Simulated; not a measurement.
# Pt2Ni2As2S4, PBE: a self-consistent calculation at fixed positions

Program: an electronic-structure code (development build), plane waves with its own PAW datasets. The cell is a known structure type with other elements put in, then strained and with its atoms displaced. It was generated, and needn't be a real material.

## Input

Lengths are in Å, energies in eV and positions fractional. Keys for the starting density, mixing and convergence are left out.

```yaml
crystal:
  lattice:
    - [3.694478, -0.016021, -0.011535]
    - [1.881097, -7.760549, 0.037588]
    - [0.017972, 0.031963, -5.748937]
  atoms:
    - { symbol: Pt, position: [0.244396, 0.638607, 0.736778] }
    - { symbol: Pt, position: [0.893585, 0.360582, 0.252714] }
    - { symbol: Ni, position: [0.499085, 0.094054, 0.732859] }
    - { symbol: Ni, position: [0.571722, 0.902868, 0.253397] }
    - { symbol: As, position: [0.280566, 0.541462, 0.122591] }
    - { symbol: As, position: [0.805146, 0.469801, 0.650813] }
    - { symbol: S, position: [0.44035, 0.176663, 0.351504] }
    - { symbol: S, position: [0.622869, 0.826452, 0.869114] }
    - { symbol: S, position: [0.166382, 0.774641, 0.352877] }
    - { symbol: S, position: [0.918323, 0.229115, 0.854813] }
kpoints:
  mp_grid: { grid: [5, 3, 3], shift: [0.5, 0.0, 0.5] }
magnetization:
  spin_polarized: false
scf:
  occupations: { method: fermi_dirac }
  lower_state_search: "off"
hamiltonian:
  pseudopotentials: { kind: paw }
  xc: pbe
basis:
  ecutwfc: 420
```

## Result

- Free energy: -50048.7553 eV per cell, -5004.8755 eV per atom (its zero depends on the PAW datasets)
- Energy extrapolated to zero smearing: -50048.6497 eV per cell
- Valence electrons: 126
- k-points at the start of the run: 23
- Spin: not polarised

Electrons near each atom are the smooth valence density's integral over a sphere (radii in Å: Pt 1.40, Ni 1.38, As 1.40, S 1.32). The spheres may overlap, only waves up to 11 Å⁻¹ are summed, and the values aren't ionic charges.

| Atom | Electrons |
|---|---|
| Pt 1 | 17.46 |
| Pt 2 | 17.31 |
| Ni 3 | 17.87 |
| Ni 4 | 18.05 |
| As 5 | 14.51 |
| As 6 | 14.71 |
| S 7 | 5.59 |
| S 8 | 5.50 |
| S 9 | 5.65 |
| S 10 | 5.55 |

Long-wave Fourier components of the smooth valence density, as its integral over the cell times exp(-iG·r), in electrons:

| h k l | d, Å | Re | Im |
|---|---|---|---|
| 0 1 0 | 7.752 | -13.7 | 1.10 |
| 0 0 1 | 5.749 | -1.48 | 0.99 |
| 0 1 -1 | 4.642 | -2.93 | 5.04 |
| 0 1 1 | 4.593 | -1.18 | 1.83 |
| 0 2 0 | 3.876 | 15.9 | -1.02 |
| 1 1 0 | 3.601 | -15.3 | 0.42 |
| 1 0 0 | 3.587 | -17.0 | 0.99 |
| 0 2 -1 | 3.231 | -39.5 | -4.51 |
| 0 2 1 | 3.197 | 39.7 | 0.15 |
| 1 1 1 | 3.057 | -5.29 | 12.9 |
| 1 0 1 | 3.055 | 3.15 | -12.1 |
| 1 1 -1 | 3.047 | 13.0 | 2.43 |
| 1 0 -1 | 3.031 | -5.26 | -3.95 |
| 1 2 0 | 3.018 | -42.9 | 14.8 |

This state isn't known to be the ground state.
